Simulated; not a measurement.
# F6Cs2ZrNa, a composed functional: a self-consistent calculation at fixed positions

Program: an electronic-structure code (development build), plane waves with its own PAW datasets. The cell is a known structure type with other elements put in, at an estimated volume. It was generated, and needn't be a real material.

## Input

Lengths are in Å, energies in eV and positions fractional. Keys for the starting density, mixing and convergence are left out.

```yaml
crystal:
  lattice:
    - [0.0, 6.038411, 0.0]
    - [6.038411, 0.0, 0.0]
    - [3.019205, 3.019205, -4.426295]
  atoms:
    - { symbol: F, position: [0.218, 0.218, 0.564] }
    - { symbol: F, position: [0.782, 0.782, 0.436] }
    - { symbol: F, position: [0.21, 0.21, 0.0] }
    - { symbol: F, position: [0.21, 0.79, 0.0] }
    - { symbol: F, position: [0.79, 0.79, 0.0] }
    - { symbol: F, position: [0.79, 0.21, 0.0] }
    - { symbol: Cs, position: [0.25, 0.75, 0.5] }
    - { symbol: Cs, position: [0.75, 0.25, 0.5] }
    - { symbol: Zr, position: [0.0, 0.0, 0.0] }
    - { symbol: Na, position: [0.5, 0.5, 0.0] }
kpoints:
  mp_grid: { grid: [2, 2, 3], shift: [0, 0, 0] }
magnetization:
  spin_polarized: false
scf:
  occupations: { method: fermi_dirac }
hamiltonian:
  pseudopotentials: { kind: paw }
  xc:
    exchange: pbe
    correlation: pbe
    exx: { coeff: 0.424, omega: 0.287 }
basis:
  ecutwfc: 420
```

## Result

The hybrid ran on the mesh above. Its free energy and density were then corrected to a 4×4×4 mesh, by adding the change that a PBE run showed between the two meshes.

- Free energy: -21889.4091 eV per cell, -2188.9409 eV per atom (its zero depends on the PAW datasets)
- Valence electrons: 81
- k-points at the start of the run: 6
- Spin: not polarised

Electrons near each atom are the smooth valence density's integral over a sphere (radii in Å: F 0.96, Cs 1.40, Zr 1.40, Na 1.40). The spheres may overlap, only waves up to 11 Å⁻¹ are summed, and the values aren't ionic charges.

| Atom | Electrons |
|---|---|
| F 1 | 6.85 |
| F 2 | 6.85 |
| F 3 | 6.93 |
| F 4 | 6.93 |
| F 5 | 6.93 |
| F 6 | 6.93 |
| Cs 7 | 6.74 |
| Cs 8 | 6.74 |
| Zr 9 | 12.46 |
| Na 10 | 8.31 |

Long-wave Fourier components of the smooth valence density, as its integral over the cell times exp(-iG·r), in electrons:

| h k l | d, Å | Re | Im |
|---|---|---|---|
| 0 1 1 | 4.988 | 9.95 | 0.00 |
| 1 0 1 | 4.988 | 9.95 | 0.00 |
| 0 1 0 | 4.988 | 9.95 | 0.00 |
| 1 0 0 | 4.988 | 9.95 | 0.00 |
| 0 0 1 | 4.426 | 18.9 | 0.00 |
| 1 1 1 | 4.270 | 19.6 | 0.00 |
| 1 -1 0 | 4.270 | 19.6 | 0.00 |
| 1 1 0 | 3.073 | 10.1 | 0.00 |
| 1 1 2 | 3.073 | 10.1 | 0.00 |
| 1 -1 1 | 3.073 | 10.1 | 0.00 |
| 1 -1 -1 | 3.073 | 10.1 | 0.00 |
| 0 2 1 | 3.019 | 10.3 | 0.00 |
| 2 0 1 | 3.019 | 10.3 | 0.00 |
| 1 0 2 | 2.651 | -1.92 | 0.00 |

This state isn't known to be the ground state.
